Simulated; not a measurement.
# N, r2SCAN: a self-consistent calculation at fixed positions

Program: an electronic-structure code (development build), plane waves with its own PAW datasets. The system is an isolated atom, molecule or cluster in a periodic box.

## Input

Lengths are in Å, energies in eV and positions fractional. Keys for the starting density, mixing and convergence are left out.

```yaml
crystal:
  lattice:
    - [8.959406, 0.0, 0.0]
    - [0.0, 11.558171, 0.0]
    - [0.0, 0.0, 11.479177]
  atoms:
    - { symbol: "N", position: [0.667467, 0.75263, 0.61338] }
kpoints:
  mp_grid: { grid: [1, 1, 1], shift: [0.0, 0.0, 0.0] }
magnetization:
  spin_polarized: false
scf:
  occupations: { method: fermi_dirac }
  lower_state_search: "off"
hamiltonian:
  pseudopotentials: { kind: paw }
  xc: r2scan
basis:
  ecutwfc: 500
```

## Result

- Free energy: -376.1283 eV per cell, -376.1283 eV per atom (its zero depends on the PAW datasets)
- Energy extrapolated to zero smearing: -375.9204 eV per cell
- Valence electrons: 5
- k-points at the start of the run: 1
- Spin: not polarised

Electrons near each atom are the smooth valence density's integral over a sphere (radii in Å: N 1.02). The spheres may overlap, only waves up to 11 Å⁻¹ are summed, and the values aren't ionic charges.

| Atom | Electrons |
|---|---|
| N 1 | 3.99 |

Long-wave Fourier components of the smooth valence density, as its integral over the cell times exp(-iG·r), in electrons:

| h k l | d, Å | Re | Im |
|---|---|---|---|
| 0 1 0 | 11.558 | 0.08 | 4.83 |
| 0 0 1 | 11.479 | -3.65 | 3.15 |
| 1 0 0 | 8.959 | -2.34 | 4.10 |
| 0 1 1 | 8.145 | -3.11 | -3.48 |
| 0 1 -1 | 8.145 | 2.99 | -3.58 |
| 1 1 0 | 7.081 | -4.00 | -2.19 |
| 1 -1 0 | 7.081 | 3.92 | 2.32 |
| 1 0 1 | 7.063 | -0.88 | -4.47 |
| 1 0 -1 | 7.063 | 4.30 | -1.52 |
| 1 1 1 | 6.027 | 4.31 | -0.92 |
| 1 1 -1 | 6.027 | 1.54 | 4.13 |
| 1 -1 1 | 6.027 | -4.34 | 0.78 |
| 1 -1 -1 | 6.027 | -1.40 | -4.18 |
| 0 2 0 | 5.779 | -4.36 | 0.14 |

This state isn't known to be the ground state.
